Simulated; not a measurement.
# Rb2C2Zn2Te6, a composed functional: a self-consistent calculation at fixed positions

Program: an electronic-structure code (development build), plane waves with its own PAW datasets. The cell is a known structure type with other elements put in, then strained and with its atoms displaced. It was generated, and needn't be a real material.

## Input

Lengths are in Å, energies in eV and positions fractional. Keys for the starting density, mixing and convergence are left out.

```yaml
crystal:
  lattice:
    - [4.300596, 0.001635, -0.003194]
    - [2.147266, -7.994095, -0.016834]
    - [0.008486, -0.021838, -11.477613]
  atoms:
    - { symbol: Rb, position: [0.736293, 0.530432, 0.742466] }
    - { symbol: Rb, position: [0.237214, 0.516658, 0.248585] }
    - { symbol: C, position: [0.027065, 0.012193, 0.010233] }
    - { symbol: C, position: [0.01435, 0.972578, 0.494048] }
    - { symbol: Zn, position: [0.453858, 0.066572, 0.756063] }
    - { symbol: Zn, position: [0.522135, 0.944238, 0.244005] }
    - { symbol: Te, position: [0.356647, 0.269161, 0.933992] }
    - { symbol: Te, position: [0.679112, 0.730501, 0.437126] }
    - { symbol: Te, position: [0.663356, 0.741506, 0.071597] }
    - { symbol: Te, position: [0.354711, 0.240318, 0.555859] }
    - { symbol: Te, position: [0.053477, 0.891816, 0.745485] }
    - { symbol: Te, position: [0.983937, 0.107631, 0.269861] }
kpoints:
  mp_grid: { grid: [4, 3, 2], shift: [0.5, 0.0, 0.5] }
magnetization:
  spin_polarized: false
scf:
  occupations: { method: fermi_dirac }
  lower_state_search: "off"
hamiltonian:
  pseudopotentials: { kind: paw }
  xc: { exchange: r2scan, correlation: pbesol }
basis:
  ecutwfc: 500
```

## Result

- Free energy: -55753.5090 eV per cell, -4646.1258 eV per atom (its zero depends on the PAW datasets)
- Energy extrapolated to zero smearing: -55753.3409 eV per cell
- Valence electrons: 146
- k-points at the start of the run: 12
- Spin: not polarised

Electrons near each atom are the smooth valence density's integral over a sphere (radii in Å: Rb 1.40, C 1.06, Zn 1.40, Te 1.40). The spheres may overlap, only waves up to 11 Å⁻¹ are summed, and the values aren't ionic charges.

| Atom | Electrons |
|---|---|
| Rb 1 | 7.48 |
| Rb 2 | 7.47 |
| C 3 | 2.87 |
| C 4 | 2.92 |
| Zn 5 | 11.32 |
| Zn 6 | 11.39 |
| Te 7 | 13.99 |
| Te 8 | 13.98 |
| Te 9 | 14.03 |
| Te 10 | 13.97 |
| Te 11 | 14.12 |
| Te 12 | 14.11 |

Long-wave Fourier components of the smooth valence density, as its integral over the cell times exp(-iG·r), in electrons:

| h k l | d, Å | Re | Im |
|---|---|---|---|
| 0 0 1 | 11.477 | -2.49 | -1.39 |
| 0 1 0 | 7.995 | 32.1 | 2.00 |
| 0 1 1 | 6.572 | 9.94 | 0.20 |
| 0 1 -1 | 6.548 | -14.0 | -0.09 |
| 0 0 2 | 5.739 | -17.4 | 1.87 |
| 0 1 2 | 4.670 | -16.4 | -2.37 |
| 0 1 -2 | 4.654 | -26.6 | -2.76 |
| 1 0 0 | 4.154 | -16.2 | -2.72 |
| 1 1 0 | 4.152 | -30.8 | -1.64 |
| 0 2 0 | 3.997 | -10.9 | -6.30 |
| 1 1 1 | 3.908 | -13.4 | 2.81 |
| 1 0 1 | 3.906 | 9.83 | -3.18 |
| 1 0 -1 | 3.905 | -16.1 | 1.14 |
| 1 1 -1 | 3.901 | 12.7 | -0.12 |

This state isn't known to be the ground state.
